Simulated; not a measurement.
# SiBi, r2SCAN: a self-consistent calculation at fixed positions

Program: an electronic-structure code (development build), plane waves with its own PAW datasets. The cell is a known structure type with other elements put in, then strained and with its atoms displaced. It was generated, and needn't be a real material.

## Input

Lengths are in Å, energies in eV and positions fractional. Keys for the starting density, mixing and convergence are left out.

```yaml
crystal:
  lattice:
    - [-0.009351, 2.760762, 2.802463]
    - [3.021688, -0.09281, 2.885921]
    - [2.923126, 2.745657, 0.005753]
  atoms:
    - { symbol: Si, position: [0.023597, 0.968979, 0.02327] }
    - { symbol: Bi, position: [0.269841, 0.274455, 0.237819] }
kpoints:
  mp_grid: { grid: [6, 5, 6], shift: [0.0, 0.0, 0.0] }
magnetization:
  spin_polarized: false
scf:
  occupations: { method: fermi_dirac }
  lower_state_search: "off"
hamiltonian:
  pseudopotentials: { kind: paw }
  xc: r2scan
basis:
  ecutwfc: 500
```

## Result

- Free energy: -13047.6412 eV per cell, -6523.8206 eV per atom (its zero depends on the PAW datasets)
- Energy extrapolated to zero smearing: -13047.6225 eV per cell
- Valence electrons: 19
- k-points at the start of the run: 92
- Spin: not polarised

Electrons near each atom are the smooth valence density's integral over a sphere (radii in Å: Si 1.40, Bi 1.40). The spheres may overlap, only waves up to 11 Å⁻¹ are summed, and the values aren't ionic charges.

| Atom | Electrons |
|---|---|
| Si 1 | 3.69 |
| Bi 2 | 13.24 |

Long-wave Fourier components of the smooth valence density, as its integral over the cell times exp(-iG·r), in electrons:

| h k l | d, Å | Re | Im |
|---|---|---|---|
| 0 1 0 | 3.419 | 0.09 | -8.56 |
| 1 0 0 | 3.289 | 0.29 | -8.80 |
| 1 1 1 | 3.273 | 3.09 | 8.32 |
| 0 0 1 | 3.270 | 2.02 | -8.81 |
| 0 1 1 | 2.974 | -6.76 | 0.66 |
| 1 1 0 | 2.840 | -6.26 | 2.09 |
| 1 0 1 | 2.797 | -6.49 | 0.11 |
| 1 2 1 | 2.085 | 4.55 | -1.63 |
| 1 -1 0 | 2.076 | 4.78 | 0.10 |
| 1 0 -1 | 2.024 | 4.43 | -0.89 |
| 0 1 -1 | 2.020 | 4.33 | -0.99 |
| 1 1 2 | 2.001 | 4.36 | -0.56 |
| 2 1 1 | 1.967 | 3.96 | -1.34 |
| 0 2 1 | 1.815 | 0.69 | 3.41 |

This state isn't known to be the ground state.
